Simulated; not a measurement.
# I2Rh6, PBE: a self-consistent calculation at fixed positions

Program: an electronic-structure code (development build), plane waves with its own PAW datasets. The cell is a known structure type with other elements put in, at an estimated volume. It was generated, and needn't be a real material.

## Input

Lengths are in Å, energies in eV and positions fractional. Keys for the starting density, mixing and convergence are left out.

```yaml
crystal:
  lattice:
    - [3.144552, 5.446519, 0.0]
    - [-3.144552, 5.446519, 0.0]
    - [0.0, 0.0, 5.014223]
  atoms:
    - { symbol: I, position: [0.3333, 0.3334, 0.25] }
    - { symbol: I, position: [0.6666, 0.6667, 0.75] }
    - { symbol: Rh, position: [0.833, 0.833, 0.25] }
    - { symbol: Rh, position: [0.167, 0.666, 0.75] }
    - { symbol: Rh, position: [0.334, 0.833, 0.25] }
    - { symbol: Rh, position: [0.167, 0.167, 0.75] }
    - { symbol: Rh, position: [0.833, 0.334, 0.25] }
    - { symbol: Rh, position: [0.666, 0.167, 0.75] }
kpoints:
  mp_grid: { grid: [4, 4, 4], shift: [0.0, 0.0, 0.0] }
magnetization:
  spin_polarized: false
scf:
  occupations: { method: fermi_dirac }
  lower_state_search: "off"
hamiltonian:
  pseudopotentials: { kind: paw }
  xc: pbe
basis:
  ecutwfc: 420
```

## Result

- Free energy: -53435.2929 eV per cell, -6679.4116 eV per atom (its zero depends on the PAW datasets)
- Energy extrapolated to zero smearing: -53435.0224 eV per cell
- Valence electrons: 136
- k-points at the start of the run: 21
- Spin: not polarised

Electrons near each atom are the smooth valence density's integral over a sphere (radii in Å: I 1.40, Rh 1.40). The spheres may overlap, only waves up to 11 Å⁻¹ are summed, and the values aren't ionic charges.

| Atom | Electrons |
|---|---|
| I 1 | 14.87 |
| I 2 | 14.87 |
| Rh 3 | 15.80 |
| Rh 4 | 15.80 |
| Rh 5 | 15.80 |
| Rh 6 | 15.80 |
| Rh 7 | 15.80 |
| Rh 8 | 15.80 |

Long-wave Fourier components of the smooth valence density, as its integral over the cell times exp(-iG·r), in electrons:

| h k l | d, Å | Re | Im |
|---|---|---|---|
| 0 1 0 | 5.447 | 0.38 | 0.00 |
| 1 0 0 | 5.447 | 0.38 | 0.00 |
| 1 1 0 | 5.447 | 0.39 | 0.00 |
| 0 1 1 | 3.689 | 1.35 | 0.01 |
| 0 1 -1 | 3.689 | -1.35 | -0.01 |
| 1 0 1 | 3.689 | 1.35 | -0.01 |
| 1 0 -1 | 3.689 | -1.35 | 0.01 |
| 1 1 1 | 3.689 | -1.35 | 0.00 |
| 1 1 -1 | 3.689 | 1.35 | 0.00 |
| 1 -1 0 | 3.145 | -1.37 | 0.01 |
| 1 2 0 | 3.144 | -1.37 | -0.01 |
| 2 1 0 | 3.144 | -1.37 | 0.01 |
| 0 2 0 | 2.723 | -38.5 | 0.01 |
| 2 0 0 | 2.723 | -38.5 | -0.01 |

This state isn't known to be the ground state.
